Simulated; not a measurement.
# Al3Li3Si3In2Na2S4, PBE: a self-consistent calculation at fixed positions

Program: an electronic-structure code (development build), plane waves with its own PAW datasets. The cell is a stack of two films. It was generated, and needn't be a real material.

## Input

Lengths are in Å, energies in eV and positions fractional. Keys for the starting density, mixing and convergence are left out.

```yaml
crystal:
  lattice:
    - [4.086106, 0.105468, 0.007403]
    - [2.134389, 3.508099, 0.0112]
    - [0.044289, 0.051797, 24.367542]
  atoms:
    - { symbol: Al, position: [0.980801, 0.612764, 0.039259] }
    - { symbol: Al, position: [0.338957, 0.944773, 0.196949] }
    - { symbol: Al, position: [0.661005, 0.302834, 0.351155] }
    - { symbol: Li, position: [0.669487, 0.271877, 0.120947] }
    - { symbol: Li, position: [0.014483, 0.616046, 0.272832] }
    - { symbol: Li, position: [0.304848, 0.982778, 0.434092] }
    - { symbol: Si, position: [0.315857, 0.980004, 0.078925] }
    - { symbol: Si, position: [0.643781, 0.284757, 0.235998] }
    - { symbol: Si, position: [0.97704, 0.634491, 0.392617] }
    - { symbol: In, position: [0.951328, 0.185326, 0.642528] }
    - { symbol: In, position: [0.661493, 0.850568, 0.893081] }
    - { symbol: Na, position: [0.644603, 0.842969, 0.520315] }
    - { symbol: Na, position: [0.321361, 0.506371, 0.769111] }
    - { symbol: S, position: [0.283704, 0.527757, 0.591858] }
    - { symbol: S, position: [0.991787, 0.166856, 0.840174] }
    - { symbol: S, position: [0.667633, 0.82184, 0.698704] }
    - { symbol: S, position: [0.321387, 0.4946, 0.950845] }
kpoints:
  mp_grid: { grid: [5, 5, 1], shift: [0.5, 0.5, 0.0] }
magnetization:
  spin_polarized: false
scf:
  occupations: { method: fermi_dirac }
  lower_state_search: "off"
hamiltonian:
  pseudopotentials: { kind: paw }
  xc: pbe
basis:
  ecutwfc: 420
```

## Result

- Free energy: -21916.8321 eV per cell, -1289.2254 eV per atom (its zero depends on the PAW datasets)
- Energy extrapolated to zero smearing: -21916.7919 eV per cell
- Valence electrons: 98
- k-points at the start of the run: 13
- Spin: not polarised

Electrons near each atom are the smooth valence density's integral over a sphere (radii in Å: Al 1.40, Li 1.40, Si 1.40, In 1.40, Na 1.40, S 1.32). The spheres may overlap, only waves up to 11 Å⁻¹ are summed, and the values aren't ionic charges.

| Atom | Electrons |
|---|---|
| Al 1 | 2.08 |
| Al 2 | 2.06 |
| Al 3 | 2.02 |
| Li 4 | 2.85 |
| Li 5 | 2.93 |
| Li 6 | 2.78 |
| Si 7 | 3.38 |
| Si 8 | 3.43 |
| Si 9 | 3.35 |
| In 10 | 11.37 |
| In 11 | 11.34 |
| Na 12 | 8.25 |
| Na 13 | 8.27 |
| S 14 | 5.35 |
| S 15 | 5.32 |
| S 16 | 5.31 |
| S 17 | 5.29 |

Long-wave Fourier components of the smooth valence density, as its integral over the cell times exp(-iG·r), in electrons:

| h k l | d, Å | Re | Im |
|---|---|---|---|
| 0 0 1 | 24.367 | -1.96 | 23.4 |
| 0 0 2 | 12.184 | -2.05 | -0.77 |
| 0 0 3 | 8.122 | -0.61 | 11.8 |
| 0 0 4 | 6.092 | -11.1 | 3.43 |
| 0 0 5 | 4.873 | -6.53 | -5.46 |
| 0 0 6 | 4.061 | -7.45 | -0.86 |
| 1 1 0 | 3.597 | -5.88 | 3.42 |
| 1 1 1 | 3.561 | 0.84 | 4.90 |
| 1 1 -1 | 3.556 | 1.19 | 4.22 |
| 0 0 7 | 3.481 | -12.3 | 0.92 |
| 1 1 2 | 3.455 | -16.8 | -13.1 |
| 0 1 0 | 3.452 | 1.90 | 5.19 |
| 1 1 -2 | 3.445 | -5.22 | 7.29 |
| 1 0 0 | 3.436 | -3.93 | 5.47 |

This state isn't known to be the ground state.
